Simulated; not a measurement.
# ZnF6Sn, PBE: a self-consistent calculation at fixed positions

Program: an electronic-structure code (development build), plane waves with its own PAW datasets. The cell is strained, with displaced atoms. It was generated, and needn't be a real material.

## Input

Lengths are in Å, energies in eV and positions fractional. Keys for the starting density, mixing and convergence are left out.

```yaml
crystal:
  lattice:
    - [5.255551, -0.007573, 0.013721]
    - [-2.634334, 4.426445, -0.033952]
    - [-2.61786, 1.450415, 4.58636]
  atoms:
    - { symbol: Zn, position: [0.473455, 0.572491, 0.459493] }
    - { symbol: F, position: [0.401058, 0.984677, 0.24902] }
    - { symbol: F, position: [0.903772, 0.138549, 0.219363] }
    - { symbol: F, position: [0.794234, 0.619005, 0.25376] }
    - { symbol: F, position: [0.604648, 0.044508, 0.734419] }
    - { symbol: F, position: [0.002999, 0.793328, 0.689547] }
    - { symbol: F, position: [0.180191, 0.387193, 0.757715] }
    - { symbol: Sn, position: [0.993156, 0.973282, 0.986027] }
kpoints:
  mp_grid: { grid: [4, 4, 4], shift: [0.5, 0.5, 0.5] }
magnetization:
  spin_polarized: false
scf:
  occupations: { method: fermi_dirac }
  lower_state_search: "off"
hamiltonian:
  pseudopotentials: { kind: paw }
  xc: pbe
basis:
  ecutwfc: 420
```

## Result

- Free energy: -14192.1501 eV per cell, -1774.0188 eV per atom (its zero depends on the PAW datasets)
- Energy extrapolated to zero smearing: -14192.1500 eV per cell
- Valence electrons: 68
- k-points at the start of the run: 32
- Spin: not polarised

Electrons near each atom are the smooth valence density's integral over a sphere (radii in Å: Zn 1.40, F 0.96, Sn 1.40). The spheres may overlap, only waves up to 11 Å⁻¹ are summed, and the values aren't ionic charges.

| Atom | Electrons |
|---|---|
| Zn 1 | 10.61 |
| F 2 | 6.74 |
| F 3 | 6.66 |
| F 4 | 6.74 |
| F 5 | 6.71 |
| F 6 | 6.61 |
| F 7 | 6.73 |
| Sn 8 | 12.94 |

Long-wave Fourier components of the smooth valence density, as the integral over the cell of the density times exp(-iG·r), in electrons:

| h k l | d, Å | Re | Im |
|---|---|---|---|
| 0 0 1 | 4.602 | -0.66 | -1.88 |
| 1 0 0 | 4.287 | 6.46 | 2.95 |
| 1 -1 -1 | 4.285 | 6.23 | -1.18 |
| 0 1 0 | 4.226 | 9.95 | 6.09 |
| 1 -1 0 | 3.802 | 12.3 | 4.06 |
| 1 0 -1 | 3.780 | 10.0 | -3.01 |
| 0 1 1 | 3.703 | 17.6 | -5.30 |
| 1 0 1 | 2.739 | 20.5 | 5.65 |
| 0 1 -1 | 2.737 | 12.7 | -5.01 |
| 1 -1 -2 | 2.730 | 20.5 | -2.21 |
| 2 -1 -1 | 2.628 | -5.34 | 1.84 |
| 1 -2 -1 | 2.575 | 5.33 | 4.83 |
| 1 1 0 | 2.568 | 5.00 | 2.85 |
| 1 -1 1 | 2.368 | -2.15 | -3.73 |

This state isn't known to be the ground state.
